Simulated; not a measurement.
# Fe2Si2O6, PBE: a self-consistent calculation at fixed positions

Program: an electronic-structure code (development build), plane waves with its own PAW datasets. The cell matches entry 1550517 of the Crystallography Open Database, at 1.014 times its volume per atom.

## Input

Lengths are in Å, energies in eV and positions fractional. Keys for the starting density, mixing and convergence are left out.

```yaml
crystal:
  lattice:
    - [0.0, 5.503582, 0.0]
    - [5.064542, -2.751791, 0.0]
    - [0.0, 0.0, -2.506652]
  atoms:
    - { symbol: Fe, position: [0.5, 0.5, 0.0] }
    - { symbol: Fe, position: [0.0, 0.5, 0.0] }
    - { symbol: Si, position: [0.0, 0.0, 0.0] }
    - { symbol: Si, position: [0.5, 0.0, 0.5] }
    - { symbol: O, position: [0.702, 1.0, 0.0] }
    - { symbol: O, position: [0.298, 0.0, 0.0] }
    - { symbol: O, position: [0.336, 0.672, 0.5] }
    - { symbol: O, position: [0.664, 0.328, 0.5] }
    - { symbol: O, position: [0.115, 0.23, 0.5] }
    - { symbol: O, position: [0.885, 0.77, 0.5] }
kpoints:
  mp_grid: { grid: [4, 4, 7], shift: [0.0, 0.5, 0.0] }
magnetization:
  spin_polarized: false
scf:
  occupations: { method: fermi_dirac }
  lower_state_search: "off"
hamiltonian:
  pseudopotentials: { kind: paw }
  xc: pbe
basis:
  ecutwfc: 420
```

## Result

- Free energy: -13633.0867 eV per cell, -1363.3087 eV per atom (its zero depends on the PAW datasets)
- Energy extrapolated to zero smearing: -13632.8892 eV per cell
- Valence electrons: 76
- k-points at the start of the run: 24
- Spin: not polarised

Electrons near each atom are the smooth valence density's integral over a sphere (radii in Å: Fe 1.40, Si 1.40, O 0.95). The spheres may overlap, only waves up to 11 Å⁻¹ are summed, and the values aren't ionic charges.

| Atom | Electrons |
|---|---|
| Fe 1 | 16.05 |
| Fe 2 | 16.05 |
| Si 3 | 8.58 |
| Si 4 | 8.88 |
| O 5 | 6.23 |
| O 6 | 6.23 |
| O 7 | 5.92 |
| O 8 | 5.92 |
| O 9 | 6.01 |
| O 10 | 6.01 |

Long-wave Fourier components of the smooth valence density, as the integral over the cell of the density times exp(-iG·r), in electrons:

| h k l | d, Å | Re | Im |
|---|---|---|---|
| 0 1 0 | 5.064 | -15.9 | 0.00 |
| 1 0 0 | 4.836 | -0.62 | 0.00 |
| 1 -1 0 | 4.836 | -0.62 | 0.00 |
| 1 1 0 | 2.878 | 1.15 | 0.00 |
| 1 -2 0 | 2.878 | 1.15 | 0.00 |
| 2 -1 0 | 2.752 | -10.4 | 0.00 |
| 0 2 0 | 2.532 | 17.5 | 0.00 |
| 0 0 1 | 2.507 | 12.6 | 0.00 |
| 2 0 0 | 2.418 | 12.0 | 0.00 |
| 2 -2 0 | 2.418 | 12.0 | 0.00 |
| 0 1 1 | 2.247 | -9.20 | 0.00 |
| 0 1 -1 | 2.247 | -9.20 | 0.00 |
| 1 0 1 | 2.225 | -3.28 | 0.00 |
| 1 0 -1 | 2.225 | -3.28 | 0.00 |

This state isn't known to be the ground state. Spin polarisation was switched off, and a magnetic state may lie much lower.
